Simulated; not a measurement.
# MnF, a composed functional: a self-consistent calculation at fixed positions

Program: an electronic-structure code (development build), plane waves with its own PAW datasets. The cell is a known structure type with other elements put in, at an estimated volume. It was generated, and needn't be a real material.

## Input

Lengths are in Å, energies in eV and positions fractional. Keys for the starting density, mixing and convergence are left out.

```yaml
crystal:
  lattice:
    - [0.0, 2.119146, 2.119146]
    - [2.119146, 0.0, 2.119146]
    - [2.119146, 2.119146, 0.0]
  atoms:
    - { symbol: Mn, position: [0.0, 0.0, 0.0], spin: 3.15 }
    - { symbol: F, position: [0.25, 0.25, 0.25] }
  symmetry: { detect: false, time_reversal: true }
kpoints:
  mp_grid: { grid: [7, 7, 7], shift: [0, 0, 0] }
magnetization:
  spin_polarized: true
scf:
  occupations: { method: fermi_dirac }
hamiltonian:
  pseudopotentials: { kind: paw }
  xc:
    exchange: pbe
    correlation: pbe
    exx: { coeff: 0.462, omega: 0.112 }
basis:
  ecutwfc: 420
```

## Result

- Free energy: -4704.0661 eV per cell, -2352.0330 eV per atom (its zero depends on the PAW datasets)
- Energy extrapolated to zero smearing: -4704.0632 eV per cell
- Valence electrons: 22
- k-points at the start of the run: 172
- Spin: collinear
- Total spin moment of the cell: about 4.1 μB

Electrons near each atom are the smooth valence density's integral over a sphere (radii in Å: Mn 1.40, F 0.96). The spheres may overlap, only waves up to 11 Å⁻¹ are summed, and the values aren't ionic charges. The spin moments are the program's own, from other spheres that don't overlap.

| Atom | Electrons | Spin moment, μB |
|---|---|---|
| Mn 1 | 15.78 | 3.69 |
| F 2 | 7.08 | 0.09 |

Long-wave Fourier components of the smooth valence density, as its integral over the cell times exp(-iG·r), in electrons:

| h k l | d, Å | Re | Im |
|---|---|---|---|
| 0 0 1 | 2.447 | 9.15 | -4.70 |
| 0 1 0 | 2.447 | 9.15 | -4.70 |
| 1 0 0 | 2.447 | 9.15 | -4.70 |
| 1 1 1 | 2.447 | 9.15 | 4.70 |
| 0 1 1 | 2.119 | 3.71 | 0.00 |
| 1 0 1 | 2.119 | 3.71 | 0.00 |
| 1 1 0 | 2.119 | 3.71 | 0.00 |
| 0 1 -1 | 1.498 | 8.09 | 0.00 |
| 1 0 -1 | 1.498 | 8.09 | 0.00 |
| 1 1 2 | 1.498 | 8.09 | 0.00 |
| 1 2 1 | 1.498 | 8.09 | 0.00 |
| 1 -1 0 | 1.498 | 8.09 | 0.00 |
| 2 1 1 | 1.498 | 8.09 | 0.00 |
| 1 1 -1 | 1.278 | 3.97 | -1.97 |

This state isn't known to be the ground state.
